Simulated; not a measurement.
# Na3FCl, revPBE: a self-consistent calculation at fixed positions

Program: an electronic-structure code (development build), plane waves with its own PAW datasets. The cell is a known structure type with other elements put in, at an estimated volume. It was generated, and needn't be a real material.

## Input

Lengths are in Å, energies in eV and positions fractional. Keys for the starting density, mixing and convergence are left out.

```yaml
crystal:
  lattice:
    - [4.561832, 0.0, 0.0]
    - [0.0, 4.561832, 0.0]
    - [0.0, 0.0, 4.561832]
  atoms:
    - { symbol: Na, position: [0.5, 0.0, 0.5] }
    - { symbol: Na, position: [0.0, 0.5, 0.5] }
    - { symbol: Na, position: [0.5, 0.5, 0.0] }
    - { symbol: F, position: [0.5, 0.5, 0.5] }
    - { symbol: Cl, position: [0.0, 0.0, 0.0] }
kpoints:
  mp_grid: { grid: [4, 4, 4], shift: [0.5, 0.5, 0.5] }
magnetization:
  spin_polarized: false
scf:
  occupations: { method: gaussian, width: 0.0292 }
  lower_state_search: "off"
hamiltonian:
  pseudopotentials: { kind: paw }
  xc: revpbe
basis:
  ecutwfc: 420
```

## Result

- Free energy: -6361.7792 eV per cell, -1272.3558 eV per atom (its zero depends on the PAW datasets)
- Energy extrapolated to zero smearing: -6361.7792 eV per cell
- Valence electrons: 41
- k-points at the start of the run: 4
- Spin: not polarised

Electrons near each atom are the smooth valence density's integral over a sphere (radii in Å: Na 1.40, F 0.96, Cl 1.28). The spheres may overlap, only waves up to 11 Å⁻¹ are summed, and the values aren't ionic charges.

| Atom | Electrons |
|---|---|
| Na 1 | 8.33 |
| Na 2 | 8.33 |
| Na 3 | 8.33 |
| F 4 | 6.74 |
| Cl 5 | 6.19 |

Long-wave Fourier components of the smooth valence density, as its integral over the cell times exp(-iG·r), in electrons:

| h k l | d, Å | Re | Im |
|---|---|---|---|
| 0 0 1 | 4.562 | -8.71 | 0.00 |
| 0 1 0 | 4.562 | -8.71 | 0.00 |
| 1 0 0 | 4.562 | -8.71 | 0.00 |
| 0 1 1 | 3.226 | 2.81 | 0.00 |
| 0 1 -1 | 3.226 | 2.81 | 0.00 |
| 1 0 1 | 3.226 | 2.81 | 0.00 |
| 1 0 -1 | 3.226 | 2.81 | 0.00 |
| 1 1 0 | 3.226 | 2.81 | 0.00 |
| 1 -1 0 | 3.226 | 2.81 | 0.00 |
| 1 1 1 | 2.634 | 16.5 | 0.00 |
| 1 1 -1 | 2.634 | 16.5 | 0.00 |
| 1 -1 1 | 2.634 | 16.5 | 0.00 |
| 1 -1 -1 | 2.634 | 16.5 | 0.00 |
| 0 0 2 | 2.281 | 24.1 | 0.00 |

This state isn't known to be the ground state.
